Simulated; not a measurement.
# S6YTa2, revPBE: a self-consistent calculation at fixed positions

Program: an electronic-structure code (development build), plane waves with its own PAW datasets. The cell is a known structure type with other elements put in, at an estimated volume. It was generated, and needn't be a real material.

## Input

Lengths are in Å, energies in eV and positions fractional. Keys for the starting density, mixing and convergence are left out.

```yaml
crystal:
  lattice:
    - [0.0, 3.364593, 0.0]
    - [6.060278, -1.682296, 0.0]
    - [-1.617123, 1.682296, -9.240445]
  atoms:
    - { symbol: S, position: [0.01129, 0.78154, 0.75896] }
    - { symbol: S, position: [0.98871, 0.21846, 0.24104] }
    - { symbol: "Y", position: [0.0, 0.0, 0.0] }
    - { symbol: S, position: [0.78096, 0.68914, 0.12722] }
    - { symbol: S, position: [0.21904, 0.31086, 0.87278] }
    - { symbol: Ta, position: [0.31514, 0.92395, 0.29367] }
    - { symbol: Ta, position: [0.68486, 0.07605, 0.70633] }
    - { symbol: S, position: [0.34127, 0.22245, 0.53991] }
    - { symbol: S, position: [0.65873, 0.77755, 0.46009] }
kpoints:
  mp_grid: { grid: [6, 3, 2], shift: [0.0, 0.0, 0.0] }
magnetization:
  spin_polarized: false
scf:
  occupations: { method: fermi_dirac }
  lower_state_search: "off"
hamiltonian:
  pseudopotentials: { kind: paw }
  xc: revpbe
basis:
  ecutwfc: 420
```

## Result

- Free energy: -29170.4669 eV per cell, -3241.1630 eV per atom (its zero depends on the PAW datasets)
- Energy extrapolated to zero smearing: -29170.4271 eV per cell
- Valence electrons: 73
- k-points at the start of the run: 20
- Spin: not polarised

Electrons near each atom are the smooth valence density's integral over a sphere (radii in Å: S 1.32, Y 1.40, Ta 1.40). The spheres may overlap, only waves up to 11 Å⁻¹ are summed, and the values aren't ionic charges.

| Atom | Electrons |
|---|---|
| S 1 | 5.46 |
| S 2 | 5.46 |
| Y 3 | 9.47 |
| S 4 | 5.48 |
| S 5 | 5.48 |
| Ta 6 | 11.08 |
| Ta 7 | 11.08 |
| S 8 | 5.34 |
| S 9 | 5.34 |

Long-wave Fourier components of the smooth valence density, as its integral over the cell times exp(-iG·r), in electrons:

| h k l | d, Å | Re | Im |
|---|---|---|---|
| 0 0 1 | 9.240 | 1.09 | 0.00 |
| 0 1 0 | 5.970 | 27.5 | 0.00 |
| 0 1 -1 | 5.462 | -8.69 | 0.00 |
| 0 1 1 | 4.661 | 7.37 | 0.00 |
| 0 0 2 | 4.620 | -9.55 | 0.00 |
| 0 1 -2 | 4.003 | -4.83 | 0.00 |
| 0 1 2 | 3.382 | -6.76 | 0.00 |
| 1 0 0 | 3.216 | 4.29 | 0.00 |
| 1 -1 1 | 3.216 | 4.29 | 0.00 |
| 1 0 1 | 3.165 | 5.03 | 0.00 |
| 1 -1 0 | 3.165 | 5.03 | 0.00 |
| 0 0 3 | 3.080 | 5.92 | 0.00 |
| 0 2 -1 | 2.995 | -1.06 | 0.00 |
| 0 2 0 | 2.985 | -0.58 | 0.00 |

This state isn't known to be the ground state.
